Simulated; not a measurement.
# LuBi2O4Hf, r2SCAN0: a self-consistent calculation at fixed positions

Program: an electronic-structure code (development build), plane waves with its own PAW datasets. The cell is a known structure type with other elements put in, then strained and with its atoms displaced. It was generated, and needn't be a real material.

## Input

Lengths are in Å, energies in eV and positions fractional. Keys for the starting density, mixing and convergence are left out.

```yaml
crystal:
  lattice:
    - [3.66072, 0.009831, -0.001682]
    - [0.009831, 3.657533, -0.000414]
    - [-0.003994, -0.000982, 8.646858]
  atoms:
    - { symbol: Lu, position: [0.023381, 0.012291, 0.990031] }
    - { symbol: Bi, position: [0.489263, 0.488242, 0.73208] }
    - { symbol: Bi, position: [0.480478, 0.522388, 0.276854] }
    - { symbol: O, position: [0.528875, 0.0146, 0.871953] }
    - { symbol: O, position: [0.958939, 0.46059, 0.843972] }
    - { symbol: O, position: [0.518361, 0.99843, 0.156859] }
    - { symbol: O, position: [0.006396, 0.516975, 0.149071] }
    - { symbol: Hf, position: [0.986725, 0.010989, 0.500431] }
kpoints:
  mp_grid: { grid: [3, 3, 1], shift: [0, 0, 0] }
magnetization:
  spin_polarized: false
scf:
  occupations: { method: fermi_dirac }
hamiltonian:
  pseudopotentials: { kind: paw }
  xc: r2scan0
basis:
  ecutwfc: 500
```

## Result

The hybrid ran on the mesh above. Its free energy and density were then corrected to a 5×5×2 mesh, by adding the change that an r2SCAN run showed between the two meshes.

- Free energy: -57555.0637 eV per cell, -7194.3830 eV per atom (its zero depends on the PAW datasets)
- Valence electrons: 105
- k-points at the start of the run: 5
- Spin: not polarised

Electrons near each atom are the smooth valence density's integral over a sphere (radii in Å: Lu 1.40, Bi 1.40, O 0.95, Hf 1.40). The spheres may overlap, only waves up to 11 Å⁻¹ are summed, and the values aren't ionic charges.

| Atom | Electrons |
|---|---|
| Lu 1 | 23.38 |
| Bi 2 | 13.12 |
| Bi 3 | 13.11 |
| O 4 | 5.93 |
| O 5 | 5.95 |
| O 6 | 5.86 |
| O 7 | 5.86 |
| Hf 8 | 23.78 |

Long-wave Fourier components of the smooth valence density, as its integral over the cell times exp(-iG·r), in electrons:

| h k l | d, Å | Re | Im |
|---|---|---|---|
| 0 0 1 | 8.647 | 9.16 | 1.13 |
| 0 0 2 | 4.323 | 15.1 | 3.75 |
| 1 0 0 | 3.661 | 19.3 | -0.42 |
| 0 1 0 | 3.658 | 19.9 | -3.29 |
| 1 0 -1 | 3.372 | 3.44 | -4.07 |
| 1 0 1 | 3.370 | 0.18 | -0.85 |
| 0 1 -1 | 3.369 | -0.72 | -1.44 |
| 0 1 1 | 3.368 | 6.65 | -0.38 |
| 0 0 3 | 2.882 | -10.3 | 4.31 |
| 1 0 -2 | 2.795 | 46.6 | -0.89 |
| 0 1 -2 | 2.793 | 46.1 | -4.27 |
| 1 0 2 | 2.792 | 44.4 | 0.34 |
| 0 1 2 | 2.792 | 49.2 | -0.88 |
| 1 1 0 | 2.594 | 28.1 | -2.32 |

This state isn't known to be the ground state.
